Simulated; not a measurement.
# Ru3B2Ce, PBE: a self-consistent calculation at fixed positions

Program: an electronic-structure code (development build), plane waves with its own PAW datasets. The cell is strained, with displaced atoms. It was generated, and needn't be a real material.

## Input

Lengths are in Å, energies in eV and positions fractional. Keys for the starting density, mixing and convergence are left out.

```yaml
crystal:
  lattice:
    - [5.4734718, 0.03225652, 0.03419247]
    - [-2.70880095, 4.74139731, 0.0022671]
    - [0.01850365, 0.01209976, 2.99724606]
  atoms:
    - { symbol: Ru, position: [0.48477976, 0.98917867, 0.50841858] }
    - { symbol: Ru, position: [0.51390796, 0.50542773, 0.4821829] }
    - { symbol: Ru, position: [0.9875844, 0.47777047, 0.51626894] }
    - { symbol: B, position: [0.32562988, 0.64683125, 0.99498057] }
    - { symbol: B, position: [0.67518594, 0.32235747, 0.9858315] }
    - { symbol: Ce, position: [0.99408, 0.99139527, 0.99139265] }
kpoints:
  mp_grid: { grid: [4, 4, 6], shift: [0.0, 0.0, 0.5] }
magnetization:
  spin_polarized: false
scf:
  occupations: { method: fermi_dirac, width: 0.1343 }
  lower_state_search: "off"
hamiltonian:
  pseudopotentials: { kind: paw }
  xc: pbe
basis:
  ecutwfc: 420
```

## Result

- Free energy: -24526.4180 eV per cell, -4087.7363 eV per atom (its zero depends on the PAW datasets)
- Energy extrapolated to zero smearing: -24526.2656 eV per cell
- Valence electrons: 66
- k-points at the start of the run: 48
- Spin: not polarised

Electrons near each atom are the smooth valence density's integral over a sphere (radii in Å: Ru 1.40, B 1.15, Ce 1.40). The spheres may overlap, only waves up to 11 Å⁻¹ are summed, and the values aren't ionic charges.

| Atom | Electrons |
|---|---|
| Ru 1 | 15.54 |
| Ru 2 | 15.57 |
| Ru 3 | 15.65 |
| B 4 | 3.18 |
| B 5 | 3.29 |
| Ce 6 | 9.53 |

Long-wave Fourier components of the smooth valence density, as its integral over the cell times exp(-iG·r), in electrons:

| h k l | d, Å | Re | Im |
|---|---|---|---|
| 1 0 0 | 4.768 | -6.92 | 1.22 |
| 0 1 0 | 4.757 | -7.18 | -0.28 |
| 1 -1 0 | 4.720 | -7.24 | -0.16 |
| 0 0 1 | 2.997 | -21.5 | 0.86 |
| 1 1 0 | 2.758 | -2.54 | -3.90 |
| 2 -1 0 | 2.736 | -2.81 | 1.99 |
| 1 -2 0 | 2.730 | -3.04 | -1.96 |
| 1 0 1 | 2.554 | 10.4 | 1.00 |
| 0 1 1 | 2.545 | 10.3 | 0.99 |
| 1 -1 1 | 2.538 | 10.2 | -1.88 |
| 0 1 -1 | 2.527 | 9.86 | -0.26 |
| 1 -1 -1 | 2.522 | 10.2 | 2.28 |
| 1 0 -1 | 2.521 | 10.2 | -1.85 |
| 2 0 0 | 2.384 | 23.7 | 1.52 |

This state isn't known to be the ground state.
